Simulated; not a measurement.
# Sn4Sb4, a composed functional: a self-consistent calculation at fixed positions

Program: an electronic-structure code (development build), plane waves with its own PAW datasets. The cell is strained, with displaced atoms. It was generated, and needn't be a real material.

## Input

Lengths are in Å, energies in eV and positions fractional. Keys for the starting density, mixing and convergence are left out.

```yaml
crystal:
  lattice:
    - [6.227077, 0.060709, 0.01212]
    - [0.128091, 6.14346, -0.057574]
    - [0.080153, 0.008711, 6.13815]
  atoms:
    - { symbol: Sn, position: [0.031093, 0.991734, 0.029745] }
    - { symbol: Sn, position: [0.443381, 0.545045, 0.035752] }
    - { symbol: Sn, position: [0.991008, 0.498653, 0.4549] }
    - { symbol: Sn, position: [0.42704, 0.969257, 0.544084] }
    - { symbol: Sb, position: [0.516928, 0.476769, 0.451052] }
    - { symbol: Sb, position: [0.991022, 0.007868, 0.508594] }
    - { symbol: Sb, position: [0.50338, 0.010423, 0.000446] }
    - { symbol: Sb, position: [0.002378, 0.538021, 0.008327] }
kpoints:
  mp_grid: { grid: [3, 3, 3], shift: [0.0, 0.5, 0.0] }
magnetization:
  spin_polarized: false
scf:
  occupations: { method: fermi_dirac }
  lower_state_search: "off"
hamiltonian:
  pseudopotentials: { kind: paw }
  xc: { exchange: { b88: 0.9, rpw86: 0.1 }, correlation: lda }
basis:
  ecutwfc: 420
```

## Result

- Free energy: -50679.5694 eV per cell, -6334.9462 eV per atom (its zero depends on the PAW datasets)
- Energy extrapolated to zero smearing: -50679.5040 eV per cell
- Valence electrons: 116
- k-points at the start of the run: 14
- Spin: not polarised

Electrons near each atom are the smooth valence density's integral over a sphere (radii in Å: Sn 1.40, Sb 1.40). The spheres may overlap, only waves up to 11 Å⁻¹ are summed, and the values aren't ionic charges.

| Atom | Electrons |
|---|---|
| Sn 1 | 12.25 |
| Sn 2 | 12.35 |
| Sn 3 | 12.25 |
| Sn 4 | 12.26 |
| Sb 5 | 13.20 |
| Sb 6 | 13.19 |
| Sb 7 | 13.16 |
| Sb 8 | 13.25 |

Long-wave Fourier components of the smooth valence density, as its integral over the cell times exp(-iG·r), in electrons:

| h k l | d, Å | Re | Im |
|---|---|---|---|
| 1 0 0 | 6.224 | 1.79 | -8.94 |
| 0 1 0 | 6.142 | 0.69 | 5.84 |
| 0 0 1 | 6.138 | 1.03 | -8.85 |
| 1 1 0 | 4.440 | 2.45 | -3.43 |
| 1 0 1 | 4.404 | -0.48 | -5.15 |
| 0 1 -1 | 4.359 | 0.46 | -4.96 |
| 1 0 -1 | 4.337 | -1.58 | -1.65 |
| 0 1 1 | 4.324 | 0.19 | 16.1 |
| 1 -1 0 | 4.306 | -2.11 | -4.18 |
| 1 1 1 | 3.606 | -3.99 | 3.16 |
| 1 1 -1 | 3.589 | -7.07 | 13.6 |
| 1 -1 1 | 3.552 | -5.28 | -0.47 |
| 1 -1 -1 | 3.498 | -6.04 | 9.54 |
| 2 0 0 | 3.112 | 64.1 | 8.34 |

This state isn't known to be the ground state.
